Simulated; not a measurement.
# Ta2F7SrLi2, r2SCAN: a self-consistent calculation at fixed positions

Program: an electronic-structure code (development build), plane waves with its own PAW datasets. The cell is a known structure type with other elements put in, at an estimated volume, with no exact symmetry. It was generated, and needn't be a real material.

## Input

Lengths are in Å, energies in eV and positions fractional. Keys for the starting density, mixing and convergence are left out.

```yaml
crystal:
  lattice:
    - [0.02466999, 4.06456317, -0.16816326]
    - [4.28053957, 0.02466999, 0.0841502]
    - [1.95873384, 2.43203998, -10.05027262]
  atoms:
    - { symbol: Ta, position: [0.359209, 0.414767, 0.237755] }
    - { symbol: Ta, position: [0.643338, 0.649095, 0.76333] }
    - { symbol: F, position: [0.319269, 0.250706, 0.443919] }
    - { symbol: F, position: [0.690156, 0.688993, 0.565821] }
    - { symbol: F, position: [0.552178, 0.112474, 0.811022] }
    - { symbol: F, position: [0.109387, 0.514381, 0.814651] }
    - { symbol: F, position: [0.447902, 0.942688, 0.188744] }
    - { symbol: F, position: [0.915487, 0.398022, 0.203318] }
    - { symbol: Sr, position: [0.024018, 0.965068, 0.006766] }
    - { symbol: F, position: [0.543731, 0.511152, 0.988195] }
    - { symbol: Li, position: [0.75124, 0.201418, 0.487073] }
    - { symbol: Li, position: [0.234414, 0.697253, 0.502125] }
kpoints:
  mp_grid: { grid: [5, 4, 2], shift: [0.0, 0.0, 0.5] }
magnetization:
  spin_polarized: false
scf:
  occupations: { method: fermi_dirac }
  lower_state_search: "off"
hamiltonian:
  pseudopotentials: { kind: paw }
  xc: r2scan
basis:
  ecutwfc: 500
```

## Result

- Free energy: -29526.5476 eV per cell, -2460.5456 eV per atom (its zero depends on the PAW datasets)
- Energy extrapolated to zero smearing: -29526.3744 eV per cell
- Valence electrons: 91
- k-points at the start of the run: 20
- Spin: not polarised

Electrons near each atom are the smooth valence density's integral over a sphere (radii in Å: Ta 1.40, F 0.96, Sr 1.40, Li 1.40). The spheres may overlap, only waves up to 11 Å⁻¹ are summed, and the values aren't ionic charges.

| Atom | Electrons |
|---|---|
| Ta 1 | 11.34 |
| Ta 2 | 11.21 |
| F 3 | 6.76 |
| F 4 | 6.77 |
| F 5 | 6.76 |
| F 6 | 6.77 |
| F 7 | 6.76 |
| F 8 | 6.82 |
| Sr 9 | 7.96 |
| F 10 | 6.73 |
| Li 11 | 2.81 |
| Li 12 | 2.75 |

Long-wave Fourier components of the smooth valence density, as its integral over the cell times exp(-iG·r), in electrons:

| h k l | d, Å | Re | Im |
|---|---|---|---|
| 0 0 1 | 9.978 | 9.25 | 0.08 |
| 0 0 2 | 4.989 | -11.2 | 1.42 |
| 0 1 0 | 4.217 | -15.9 | -0.91 |
| 0 1 1 | 4.149 | -13.1 | -0.08 |
| 1 0 1 | 4.037 | -12.2 | -0.94 |
| 1 0 0 | 3.913 | -16.4 | 0.01 |
| 0 1 -1 | 3.665 | 14.0 | 2.08 |
| 1 0 2 | 3.593 | 13.6 | -0.37 |
| 0 1 2 | 3.535 | 18.0 | 0.50 |
| 1 0 -1 | 3.345 | 14.3 | 1.37 |
| 0 0 3 | 3.326 | -21.3 | 2.21 |
| 0 1 -2 | 2.978 | -0.23 | 3.93 |
| 1 0 3 | 2.966 | 4.51 | 2.36 |
| 1 1 1 | 2.964 | 9.10 | -3.82 |

This state isn't known to be the ground state.
